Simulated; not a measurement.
# Fe2Ni6, PBE: a self-consistent calculation at fixed positions

Program: an electronic-structure code (development build), plane waves with its own PAW datasets. The cell is strained, with displaced atoms. It was generated, and needn't be a real material.

## Input

Lengths are in Å, energies in eV and positions fractional. Keys for the starting density, mixing and convergence are left out.

```yaml
crystal:
  lattice:
    - [3.693829, 0.174076, -3.624122]
    - [-0.009977, 3.59967, -0.184053]
    - [3.541413, -0.194029, 3.471705]
  atoms:
    - { symbol: Fe, position: [0.015911, 0.019845, 0.989502] }
    - { symbol: Fe, position: [0.503141, 0.979314, 0.529845] }
    - { symbol: Ni, position: [0.252815, 0.463735, 0.714006] }
    - { symbol: Ni, position: [0.74401, 0.519469, 0.232471] }
    - { symbol: Ni, position: [0.970005, 0.041426, 0.522748] }
    - { symbol: Ni, position: [0.518162, 0.016845, 0.006285] }
    - { symbol: Ni, position: [0.246014, 0.484317, 0.249837] }
    - { symbol: Ni, position: [0.760375, 0.513359, 0.78603] }
kpoints:
  mp_grid: { grid: [4, 5, 4], shift: [0.5, 0.0, 0.0] }
magnetization:
  spin_polarized: false
scf:
  occupations: { method: gaussian, width: 0.0359 }
  lower_state_search: "off"
hamiltonian:
  pseudopotentials: { kind: paw }
  xc: pbe
basis:
  ecutwfc: 420
```

## Result

- Free energy: -43996.3553 eV per cell, -5499.5444 eV per atom (its zero depends on the PAW datasets)
- Energy extrapolated to zero smearing: -43996.3500 eV per cell
- Valence electrons: 140
- k-points at the start of the run: 40
- Spin: not polarised

Electrons near each atom are the smooth valence density's integral over a sphere (radii in Å: Fe 1.40, Ni 1.38). The spheres may overlap, only waves up to 11 Å⁻¹ are summed, and the values aren't ionic charges.

| Atom | Electrons |
|---|---|
| Fe 1 | 15.89 |
| Fe 2 | 15.89 |
| Ni 3 | 17.93 |
| Ni 4 | 17.94 |
| Ni 5 | 17.88 |
| Ni 6 | 17.92 |
| Ni 7 | 17.79 |
| Ni 8 | 18.07 |

Long-wave Fourier components of the smooth valence density, as its integral over the cell times exp(-iG·r), in electrons:

| h k l | d, Å | Re | Im |
|---|---|---|---|
| 1 0 0 | 5.165 | 0.32 | 3.72 |
| 0 0 1 | 4.947 | 2.16 | 4.46 |
| 1 0 1 | 3.615 | -4.26 | 7.65 |
| 0 1 0 | 3.585 | -4.48 | -7.02 |
| 1 0 -1 | 3.531 | -3.53 | 3.64 |
| 1 1 0 | 3.045 | -7.69 | -2.05 |
| 0 1 -1 | 3.017 | -3.35 | -4.80 |
| 1 -1 0 | 2.854 | 5.38 | 7.56 |
| 0 1 1 | 2.801 | 1.52 | 5.16 |
| 1 1 -1 | 2.656 | -5.11 | -3.79 |
| 2 0 0 | 2.582 | -5.58 | -0.17 |
| 1 -1 1 | 2.557 | -4.20 | -12.2 |
| 1 1 1 | 2.534 | -3.57 | -5.17 |
| 0 0 2 | 2.474 | -2.86 | -9.48 |

This state isn't known to be the ground state.
